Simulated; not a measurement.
# P4CdYb, a composed functional: a self-consistent calculation at fixed positions

Program: an electronic-structure code (development build), plane waves with its own PAW datasets. The cell is a known structure type with other elements put in, then strained and with its atoms displaced. It was generated, and needn't be a real material.

## Input

Lengths are in Å, energies in eV and positions fractional. Keys for the starting density, mixing and convergence are left out.

```yaml
crystal:
  lattice:
    - [0.266091, 3.714442, 3.964612]
    - [3.922088, 0.122257, 4.108446]
    - [3.888567, 3.824755, 0.155778]
  atoms:
    - { symbol: P, position: [0.412503, 0.330427, 0.353787] }
    - { symbol: P, position: [0.94586, 0.360311, 0.341451] }
    - { symbol: P, position: [0.3399, 0.40171, 0.869558] }
    - { symbol: P, position: [0.432073, 0.845443, 0.397191] }
    - { symbol: Cd, position: [0.025737, 0.011669, 0.978092] }
    - { symbol: Yb, position: [0.766514, 0.721492, 0.788611] }
kpoints:
  mp_grid: { grid: [4, 4, 4], shift: [0.5, 0.5, 0.5] }
magnetization:
  spin_polarized: false
scf:
  occupations: { method: fermi_dirac }
  lower_state_search: standard
hamiltonian:
  pseudopotentials: { kind: paw }
  xc: { exchange: r2scan, correlation: pbe }
basis:
  ecutwfc: 500
```

## Result

- Free energy: -25107.3762 eV per cell, -4184.5627 eV per atom (its zero depends on the PAW datasets)
- Energy extrapolated to zero smearing: -25107.3059 eV per cell
- Valence electrons: 64
- k-points at the start of the run: 32
- Spin: not polarised

Electrons near each atom are the smooth valence density's integral over a sphere (radii in Å: P 1.39, Cd 1.40, Yb 1.40). The spheres may overlap, only waves up to 11 Å⁻¹ are summed, and the values aren't ionic charges.

| Atom | Electrons |
|---|---|
| P 1 | 4.41 |
| P 2 | 4.58 |
| P 3 | 4.55 |
| P 4 | 4.45 |
| Cd 5 | 18.71 |
| Yb 6 | 22.05 |

Long-wave Fourier components of the smooth valence density, as its integral over the cell times exp(-iG·r), in electrons:

| h k l | d, Å | Re | Im |
|---|---|---|---|
| 1 1 1 | 4.606 | 9.93 | -15.5 |
| 0 1 0 | 4.404 | 8.53 | 13.8 |
| 0 0 1 | 4.372 | 17.0 | 16.6 |
| 1 0 0 | 4.196 | 13.8 | 12.3 |
| 1 1 0 | 3.950 | -5.25 | -4.91 |
| 0 1 1 | 3.759 | -5.11 | 1.84 |
| 1 0 1 | 3.703 | -0.49 | 5.72 |
| 1 2 1 | 2.834 | 28.7 | -2.65 |
| 1 1 2 | 2.724 | 26.5 | -6.77 |
| 0 1 -1 | 2.702 | 26.2 | 3.58 |
| 2 1 1 | 2.701 | 26.6 | -6.87 |
| 1 0 -1 | 2.623 | 26.6 | -1.67 |
| 1 -1 0 | 2.560 | 26.0 | -4.10 |
| 2 2 1 | 2.424 | 13.8 | 11.0 |

This state isn't known to be the ground state.
